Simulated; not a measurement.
# Ag4S4C4N4, PBE: a self-consistent calculation at fixed positions

Program: an electronic-structure code (development build), plane waves with its own PAW datasets. The cell is strained, with displaced atoms. It was generated, and needn't be a real material.

## Input

Lengths are in Å, energies in eV and positions fractional. Keys for the starting density, mixing and convergence are left out.

```yaml
crystal:
  lattice:
    - [4.652532, 3.979718, -0.064847]
    - [4.592356, -3.913568, 0.006841]
    - [0.618439, 0.077443, -8.30653]
  atoms:
    - { symbol: Ag, position: [0.482623, 0.771807, 0.910877] }
    - { symbol: Ag, position: [0.238857, 0.55381, 0.597112] }
    - { symbol: Ag, position: [0.535197, 0.251362, 0.079315] }
    - { symbol: Ag, position: [0.744426, 0.424448, 0.401355] }
    - { symbol: S, position: [0.702032, 0.775357, 0.191293] }
    - { symbol: S, position: [0.234067, 0.292171, 0.30898] }
    - { symbol: S, position: [0.316918, 0.246495, 0.808698] }
    - { symbol: S, position: [0.771433, 0.691564, 0.701843] }
    - { symbol: C, position: [0.962391, 0.752957, 0.113156] }
    - { symbol: C, position: [0.259391, 0.045898, 0.386301] }
    - { symbol: C, position: [0.064188, 0.233086, 0.89058] }
    - { symbol: C, position: [0.723547, 0.927806, 0.614276] }
    - { symbol: "N", position: [0.13589, 0.734402, 0.052827] }
    - { symbol: "N", position: [0.277821, 0.856648, 0.44807] }
    - { symbol: "N", position: [0.861694, 0.26839, 0.946554] }
    - { symbol: "N", position: [0.758367, 0.133687, 0.535741] }
kpoints:
  mp_grid: { grid: [3, 3, 2], shift: [0.0, 0.0, 0.0] }
magnetization:
  spin_polarized: false
scf:
  occupations: { method: fermi_dirac }
  lower_state_search: "off"
hamiltonian:
  pseudopotentials: { kind: paw }
  xc: pbe
basis:
  ecutwfc: 420
```

## Result

- Free energy: -36502.9769 eV per cell, -2281.4361 eV per atom (its zero depends on the PAW datasets)
- Energy extrapolated to zero smearing: -36502.9768 eV per cell
- Valence electrons: 136
- k-points at the start of the run: 10
- Spin: not polarised

Electrons near each atom are the smooth valence density's integral over a sphere (radii in Å: Ag 1.40, S 1.32, C 1.06, N 1.02). The spheres may overlap, only waves up to 11 Å⁻¹ are summed, and the values aren't ionic charges.

| Atom | Electrons |
|---|---|
| Ag 1 | 17.94 |
| Ag 2 | 17.93 |
| Ag 3 | 17.93 |
| Ag 4 | 17.99 |
| S 5 | 5.59 |
| S 6 | 5.78 |
| S 7 | 5.64 |
| S 8 | 5.83 |
| C 9 | 4.97 |
| C 10 | 4.76 |
| C 11 | 4.43 |
| C 12 | 4.22 |
| N 13 | 5.37 |
| N 14 | 5.19 |
| N 15 | 5.03 |
| N 16 | 4.85 |

Long-wave Fourier components of the smooth valence density, as its integral over the cell times exp(-iG·r), in electrons:

| h k l | d, Å | Re | Im |
|---|---|---|---|
| 0 0 1 | 8.302 | 1.86 | 0.39 |
| 1 0 0 | 6.034 | -24.0 | 1.65 |
| 0 1 0 | 5.955 | -19.2 | -1.78 |
| 1 0 1 | 5.042 | -5.02 | 1.12 |
| 0 1 1 | 4.929 | 0.47 | 0.54 |
| 0 1 -1 | 4.753 | 32.1 | 1.15 |
| 1 0 -1 | 4.734 | -31.1 | 1.92 |
| 1 1 0 | 4.607 | 6.42 | 0.98 |
| 1 1 1 | 4.173 | -7.06 | -4.36 |
| 0 0 2 | 4.151 | 28.3 | 2.10 |
| 1 -1 0 | 3.946 | -15.0 | 0.23 |
| 1 1 -1 | 3.898 | -5.42 | 4.23 |
| 1 -1 1 | 3.589 | -28.0 | -1.11 |
| 1 -1 -1 | 3.539 | 36.6 | -2.45 |

This state isn't known to be the ground state.
